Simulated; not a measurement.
# Au2TmSn, PBE: a self-consistent calculation at fixed positions

Program: an electronic-structure code (development build), plane waves with its own PAW datasets. The cell is disordered. It was generated, and needn't be a real material.

## Input

Lengths are in Å, energies in eV and positions fractional. Keys for the starting density, mixing and convergence are left out.

```yaml
crystal:
  lattice:
    - [4.436799, 0.50963, -0.071603]
    - [-1.291436, 4.115686, 0.169572]
    - [-0.005044, -0.718567, 4.780644]
  atoms:
    - { symbol: Au, position: [0.001939, 0.462396, 0.891722] }
    - { symbol: Au, position: [0.041524, 0.011292, 0.212372] }
    - { symbol: Tm, position: [0.608303, 0.474959, 0.38357] }
    - { symbol: Sn, position: [0.366847, 0.983432, 0.756776] }
kpoints:
  mp_grid: { grid: [4, 4, 4], shift: [0.5, 0.5, 0.0] }
magnetization:
  spin_polarized: false
scf:
  occupations: { method: fermi_dirac }
  lower_state_search: "off"
hamiltonian:
  pseudopotentials: { kind: paw }
  xc: pbe
basis:
  ecutwfc: 420
```

## Result

- Free energy: -45235.5848 eV per cell, -11308.8962 eV per atom (its zero depends on the PAW datasets)
- Energy extrapolated to zero smearing: -45235.3773 eV per cell
- Valence electrons: 75
- k-points at the start of the run: 32
- Spin: not polarised

Electrons near each atom are the smooth valence density's integral over a sphere (radii in Å: Au 1.40, Tm 1.40, Sn 1.40). The spheres may overlap, only waves up to 11 Å⁻¹ are summed, and the values aren't ionic charges.

| Atom | Electrons |
|---|---|
| Au 1 | 17.98 |
| Au 2 | 18.00 |
| Tm 3 | 20.91 |
| Sn 4 | 12.34 |

Long-wave Fourier components of the smooth valence density, as its integral over the cell times exp(-iG·r), in electrons:

| h k l | d, Å | Re | Im |
|---|---|---|---|
| 0 0 1 | 4.802 | 1.81 | -7.22 |
| 1 0 0 | 4.380 | 7.86 | -0.05 |
| 0 1 0 | 4.213 | -7.61 | -6.33 |
| 1 -1 0 | 3.381 | 4.71 | -17.7 |
| 0 1 -1 | 3.357 | 7.65 | -0.13 |
| 1 0 -1 | 3.327 | 11.7 | -7.66 |
| 1 0 1 | 3.151 | 31.5 | -9.77 |
| 0 1 1 | 3.006 | 4.16 | -0.47 |
| 1 -1 1 | 2.828 | -19.8 | -20.1 |
| 1 1 0 | 2.779 | 8.22 | -19.6 |
| 1 -1 -1 | 2.705 | -7.09 | 38.2 |
| 1 1 -1 | 2.526 | -13.6 | 29.8 |
| 0 0 2 | 2.401 | -11.3 | 18.9 |
| 1 1 1 | 2.300 | -14.3 | -22.0 |

This state isn't known to be the ground state.
